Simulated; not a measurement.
# Ga4Ba, PBE: a self-consistent calculation at fixed positions

Program: an electronic-structure code (development build), plane waves with its own PAW datasets. The cell is a slab in vacuum. It was generated, and needn't be a real material.

## Input

Lengths are in Å, energies in eV and positions fractional. Keys for the starting density, mixing and convergence are left out.

```yaml
crystal:
  lattice:
    - [4.581226, 0.0, 0.0]
    - [2.212398, 5.863246, 0.0]
    - [0.0, 0.0, 16.391999]
  atoms:
    - { symbol: Ga, position: [0.179869, 0.64409, 0.116272] }
    - { symbol: Ga, position: [0.571106, 0.785215, 0.240596] }
    - { symbol: Ga, position: [0.37095, 0.243449, 0.022341] }
    - { symbol: Ga, position: [0.564852, 0.875583, 0.075596] }
    - { symbol: Ba, position: [0.874919, 0.240477, 0.174751] }
kpoints:
  mp_grid: { grid: [4, 3, 1], shift: [0.0, 0.5, 0.0] }
magnetization:
  spin_polarized: false
scf:
  occupations: { method: fermi_dirac, width: 0.0169 }
  lower_state_search: "off"
hamiltonian:
  pseudopotentials: { kind: paw }
  xc: pbe
basis:
  ecutwfc: 420
```

## Result

- Free energy: -21080.3742 eV per cell, -4216.0748 eV per atom (its zero depends on the PAW datasets)
- Energy extrapolated to zero smearing: -21080.3741 eV per cell
- Valence electrons: 62
- k-points at the start of the run: 7
- Spin: not polarised

Electrons near each atom are the smooth valence density's integral over a sphere (radii in Å: Ga 1.40, Ba 1.40). The spheres may overlap, only waves up to 11 Å⁻¹ are summed, and the values aren't ionic charges.

| Atom | Electrons |
|---|---|
| Ga 1 | 11.82 |
| Ga 2 | 11.67 |
| Ga 3 | 11.81 |
| Ga 4 | 11.96 |
| Ba 5 | 7.35 |

Long-wave Fourier components of the smooth valence density, as the integral over the cell of the density times exp(-iG·r), in electrons:

| h k l | d, Å | Re | Im |
|---|---|---|---|
| 0 0 1 | 16.392 | 38.7 | -37.4 |
| 0 0 2 | 8.196 | 3.22 | -33.8 |
| 0 1 0 | 5.863 | 4.52 | 10.1 |
| 0 1 1 | 5.521 | 16.0 | -1.76 |
| 0 1 -1 | 5.521 | -10.4 | 2.06 |
| 0 0 3 | 5.464 | -3.53 | -13.1 |
| 0 1 2 | 4.769 | 9.77 | -12.5 |
| 0 1 -2 | 4.769 | -6.39 | -11.8 |
| 1 0 0 | 4.286 | -18.2 | -4.67 |
| 1 1 0 | 4.248 | -15.6 | 0.71 |
| 1 0 1 | 4.147 | -8.90 | -0.32 |
| 1 0 -1 | 4.147 | -13.5 | -17.5 |
| 1 1 1 | 4.112 | -17.3 | 13.8 |
| 1 1 -1 | 4.112 | -5.76 | 2.85 |

This state isn't known to be the ground state.
